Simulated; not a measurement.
# Ru2IrGe2, a composed functional: a self-consistent calculation at fixed positions

Program: an electronic-structure code (development build), plane waves with its own PAW datasets. The cell is a crystal's, with a point defect. It was generated, and needn't be a real material.

## Input

Lengths are in Å, energies in eV and positions fractional. Keys for the starting density, mixing and convergence are left out.

```yaml
crystal:
  lattice:
    - [-0.081968, 4.044188, 0.017711]
    - [4.136801, -0.081968, -0.042686]
    - [2.077369, 1.960384, -4.74802]
  atoms:
    - { symbol: Ru, position: [0.765467, 0.233022, 0.511998] }
    - { symbol: Ru, position: [0.210999, 0.65557, 0.50981] }
    - { symbol: Ir, position: [0.042137, 0.013605, 0.039916] }
    - { symbol: Ge, position: [0.3868, 0.354382, 0.279367] }
    - { symbol: Ge, position: [0.62731, 0.571877, 0.728411] }
kpoints:
  mp_grid: { grid: [5, 5, 4], shift: [0.0, 0.5, 0.5] }
magnetization:
  spin_polarized: false
scf:
  occupations: { method: fermi_dirac }
  lower_state_search: "off"
hamiltonian:
  pseudopotentials: { kind: paw }
  xc: { exchange: r2scan, correlation: pbesol }
basis:
  ecutwfc: 500
```

## Result

- Free energy: -32370.5505 eV per cell, -6474.1101 eV per atom (its zero depends on the PAW datasets)
- Energy extrapolated to zero smearing: -32370.4719 eV per cell
- Valence electrons: 77
- k-points at the start of the run: 50
- Spin: not polarised

Electrons near each atom are the smooth valence density's integral over a sphere (radii in Å: Ru 1.40, Ir 1.40, Ge 1.40). The spheres may overlap, only waves up to 11 Å⁻¹ are summed, and the values aren't ionic charges.

| Atom | Electrons |
|---|---|
| Ru 1 | 15.78 |
| Ru 2 | 15.92 |
| Ir 3 | 15.64 |
| Ge 4 | 13.95 |
| Ge 5 | 14.00 |

Long-wave Fourier components of the smooth valence density, as its integral over the cell times exp(-iG·r), in electrons:

| h k l | d, Å | Re | Im |
|---|---|---|---|
| 0 0 1 | 4.735 | -16.4 | -1.50 |
| 0 1 1 | 3.817 | 6.35 | -4.65 |
| 0 1 0 | 3.760 | -9.66 | -6.81 |
| 1 0 0 | 3.728 | -0.27 | -2.16 |
| 1 0 1 | 3.706 | -5.76 | -5.08 |
| 1 -1 0 | 2.949 | 9.58 | -1.74 |
| 1 1 1 | 2.834 | 9.68 | -8.35 |
| 0 1 2 | 2.534 | 18.8 | -2.55 |
| 1 -1 -1 | 2.527 | 19.9 | -1.72 |
| 1 0 -1 | 2.498 | 19.3 | -0.74 |
| 0 1 -1 | 2.484 | 24.0 | 6.14 |
| 1 -1 1 | 2.481 | 20.7 | -8.22 |
| 1 0 2 | 2.478 | 24.2 | -7.26 |
| 1 1 2 | 2.441 | 11.2 | -2.94 |

This state isn't known to be the ground state.
